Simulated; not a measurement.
# Ni2Ge2Dy2, PBE: a self-consistent calculation at fixed positions

Program: an electronic-structure code (development build), plane waves with its own PAW datasets. The cell is a known structure type with other elements put in, then strained and with its atoms displaced. It was generated, and needn't be a real material.

## Input

Lengths are in Å, energies in eV and positions fractional. Keys for the starting density, mixing and convergence are left out.

```yaml
crystal:
  lattice:
    - [2.048193, 3.53418, 0.062828]
    - [-2.067574, 3.54537, -0.00645]
    - [0.123917, 0.058222, 7.073346]
  atoms:
    - { symbol: Ni, position: [0.321798, 0.288511, 0.276501] }
    - { symbol: Ni, position: [0.647203, 0.669149, 0.708312] }
    - { symbol: Ge, position: [0.312296, 0.317922, 0.718445] }
    - { symbol: Ge, position: [0.687732, 0.67601, 0.242741] }
    - { symbol: Dy, position: [0.067653, 0.941973, 0.96356] }
    - { symbol: Dy, position: [0.917264, 0.036203, 0.506246] }
kpoints:
  mp_grid: { grid: [5, 5, 3], shift: [0.5, 0.0, 0.0] }
magnetization:
  spin_polarized: false
scf:
  occupations: { method: fermi_dirac }
  lower_state_search: "off"
hamiltonian:
  pseudopotentials: { kind: paw }
  xc: pbe
basis:
  ecutwfc: 420
```

## Result

- Free energy: -41475.8899 eV per cell, -6912.6483 eV per atom (its zero depends on the PAW datasets)
- Energy extrapolated to zero smearing: -41475.1615 eV per cell
- Valence electrons: 104
- k-points at the start of the run: 38
- Spin: not polarised

Electrons near each atom are the smooth valence density's integral over a sphere (radii in Å: Ni 1.38, Ge 1.40, Dy 1.40). The spheres may overlap, only waves up to 11 Å⁻¹ are summed, and the values aren't ionic charges.

| Atom | Electrons |
|---|---|
| Ni 1 | 17.86 |
| Ni 2 | 17.98 |
| Ge 3 | 13.43 |
| Ge 4 | 13.28 |
| Dy 5 | 18.01 |
| Dy 6 | 18.21 |

Long-wave Fourier components of the smooth valence density, as its integral over the cell times exp(-iG·r), in electrons:

| h k l | d, Å | Re | Im |
|---|---|---|---|
| 0 0 1 | 7.070 | -9.68 | 4.23 |
| 0 1 0 | 3.566 | 7.25 | 0.22 |
| 1 0 0 | 3.548 | 1.82 | -0.29 |
| 1 1 0 | 3.539 | -3.82 | -1.08 |
| 0 0 2 | 3.535 | -20.2 | -2.48 |
| 1 0 1 | 3.220 | 0.14 | -9.38 |
| 0 1 -1 | 3.212 | 10.4 | 8.47 |
| 1 1 1 | 3.186 | 11.0 | 3.95 |
| 0 1 1 | 3.157 | -6.25 | 9.24 |
| 1 1 -1 | 3.144 | -2.02 | -12.9 |
| 1 0 -1 | 3.124 | 7.94 | -11.4 |
| 1 0 2 | 2.553 | 45.5 | 10.1 |
| 0 1 -2 | 2.538 | 30.2 | -4.91 |
| 1 1 2 | 2.522 | 39.0 | 11.8 |

This state isn't known to be the ground state.
